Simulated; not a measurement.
# O6Cr2, LDA: a self-consistent calculation at fixed positions

Program: an electronic-structure code (development build), plane waves with its own PAW datasets. The cell is strained, with displaced atoms. It was generated, and needn't be a real material.

## Input

Lengths are in Å, energies in eV and positions fractional. Keys for the starting density, mixing and convergence are left out.

```yaml
crystal:
  lattice:
    - [2.41147266, 4.33937365, -0.00095734]
    - [2.42985321, -4.34966049, 0.0072625]
    - [-0.00756119, 0.00551671, -5.8393187]
  atoms:
    - { symbol: O, position: [0.14004824, 0.44831014, 0.75680212] }
    - { symbol: O, position: [0.46005898, 0.14668058, 0.25264078] }
    - { symbol: Cr, position: [0.89047169, 0.10213296, 0.75725759] }
    - { symbol: Cr, position: [0.10374161, 0.90258956, 0.24974676] }
    - { symbol: O, position: [0.87862017, 0.88833822, 0.00224144] }
    - { symbol: O, position: [0.87445922, 0.87289512, 0.49966468] }
    - { symbol: O, position: [0.65248999, 0.20476561, 0.74484435] }
    - { symbol: O, position: [0.22662825, 0.66145212, 0.2462304] }
kpoints:
  mp_grid: { grid: [4, 4, 3], shift: [0.0, 0.0, 0.0] }
magnetization:
  spin_polarized: false
scf:
  occupations: { method: fermi_dirac }
  lower_state_search: "off"
hamiltonian:
  pseudopotentials: { kind: paw }
  xc: lda
basis:
  ecutwfc: 420
```

## Result

- Free energy: -9971.6190 eV per cell, -1246.4524 eV per atom (its zero depends on the PAW datasets)
- Energy extrapolated to zero smearing: -9971.6181 eV per cell
- Valence electrons: 64
- k-points at the start of the run: 26
- Spin: not polarised

Electrons near each atom are the smooth valence density's integral over a sphere (radii in Å: O 0.95, Cr 1.40). The spheres may overlap, only waves up to 11 Å⁻¹ are summed, and the values aren't ionic charges.

| Atom | Electrons |
|---|---|
| O 1 | 5.76 |
| O 2 | 5.70 |
| Cr 3 | 16.98 |
| Cr 4 | 16.40 |
| O 5 | 5.67 |
| O 6 | 5.61 |
| O 7 | 5.74 |
| O 8 | 5.59 |

Long-wave Fourier components of the smooth valence density, as its integral over the cell times exp(-iG·r), in electrons:

| h k l | d, Å | Re | Im |
|---|---|---|---|
| 0 0 1 | 5.839 | 0.65 | -0.13 |
| 1 -1 0 | 4.345 | 2.83 | 0.93 |
| 0 1 0 | 4.237 | 22.1 | 0.50 |
| 1 0 0 | 4.221 | 20.5 | 1.44 |
| 1 -1 1 | 3.489 | -24.4 | 0.43 |
| 1 -1 -1 | 3.482 | 24.6 | 1.83 |
| 0 1 -1 | 3.434 | -17.6 | 3.38 |
| 0 1 1 | 3.424 | 18.3 | -4.11 |
| 1 0 -1 | 3.423 | 19.0 | -4.09 |
| 1 0 1 | 3.419 | -17.5 | 3.71 |
| 0 0 2 | 2.920 | -26.4 | 0.73 |
| 1 -2 0 | 2.490 | 5.28 | -13.9 |
| 2 -1 0 | 2.481 | 5.33 | 13.5 |
| 1 -1 2 | 2.425 | 12.1 | 0.07 |

This state isn't known to be the ground state.
